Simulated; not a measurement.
# Ga2CdSe4, PBE: a self-consistent calculation at fixed positions

Program: an electronic-structure code (development build), plane waves with its own PAW datasets. The cell is a known structure type with other elements put in, then strained and with its atoms displaced. It was generated, and needn't be a real material.

## Input

Lengths are in Å, energies in eV and positions fractional. Keys for the starting density, mixing and convergence are left out.

```yaml
crystal:
  lattice:
    - [0.015669, 5.812837, -0.020935]
    - [5.799595, 0.015669, -0.004632]
    - [2.911816, 2.933164, -5.286073]
  atoms:
    - { symbol: Ga, position: [0.465308, 0.505591, 0.998008] }
    - { symbol: Ga, position: [0.722865, 0.217732, 0.512151] }
    - { symbol: Cd, position: [0.964764, 0.984327, 0.024432] }
    - { symbol: Se, position: [0.376413, 0.412158, 0.71913] }
    - { symbol: Se, position: [0.614069, 0.140843, 0.259729] }
    - { symbol: Se, position: [0.913348, 0.870987, 0.716095] }
    - { symbol: Se, position: [0.175755, 0.597041, 0.260975] }
kpoints:
  mp_grid: { grid: [4, 4, 4], shift: [0.5, 0.0, 0.0] }
magnetization:
  spin_polarized: false
scf:
  occupations: { method: fermi_dirac }
  lower_state_search: "off"
hamiltonian:
  pseudopotentials: { kind: paw }
  xc: pbe
basis:
  ecutwfc: 420
```

## Result

- Free energy: -37699.8245 eV per cell, -5385.6892 eV per atom (its zero depends on the PAW datasets)
- Energy extrapolated to zero smearing: -37699.8245 eV per cell
- Valence electrons: 110
- k-points at the start of the run: 32
- Spin: not polarised

Electrons near each atom are the smooth valence density's integral over a sphere (radii in Å: Ga 1.40, Cd 1.40, Se 1.40). The spheres may overlap, only waves up to 11 Å⁻¹ are summed, and the values aren't ionic charges.

| Atom | Electrons |
|---|---|
| Ga 1 | 12.35 |
| Ga 2 | 12.11 |
| Cd 3 | 18.81 |
| Se 4 | 15.04 |
| Se 5 | 15.24 |
| Se 6 | 15.03 |
| Se 7 | 15.23 |

Long-wave Fourier components of the smooth valence density, as its integral over the cell times exp(-iG·r), in electrons:

| h k l | d, Å | Re | Im |
|---|---|---|---|
| 0 0 1 | 5.273 | 9.62 | -2.19 |
| 1 0 1 | 5.106 | 6.09 | -5.68 |
| 0 1 1 | 5.085 | -0.41 | 10.0 |
| 0 1 0 | 5.079 | 3.30 | -8.76 |
| 1 0 0 | 5.075 | 1.69 | 6.45 |
| 1 1 1 | 4.117 | 15.5 | -1.63 |
| 1 -1 0 | 4.095 | 16.2 | 8.33 |
| 1 1 2 | 3.255 | 31.6 | -40.8 |
| 1 -1 1 | 3.240 | 33.4 | 44.0 |
| 1 1 0 | 3.235 | 38.5 | 54.4 |
| 1 -1 -1 | 3.228 | 24.9 | -36.6 |
| 1 0 2 | 3.018 | 6.44 | 8.79 |
| 0 1 2 | 3.008 | 9.70 | -11.2 |
| 0 1 -1 | 3.004 | 6.17 | 11.6 |

This state isn't known to be the ground state.
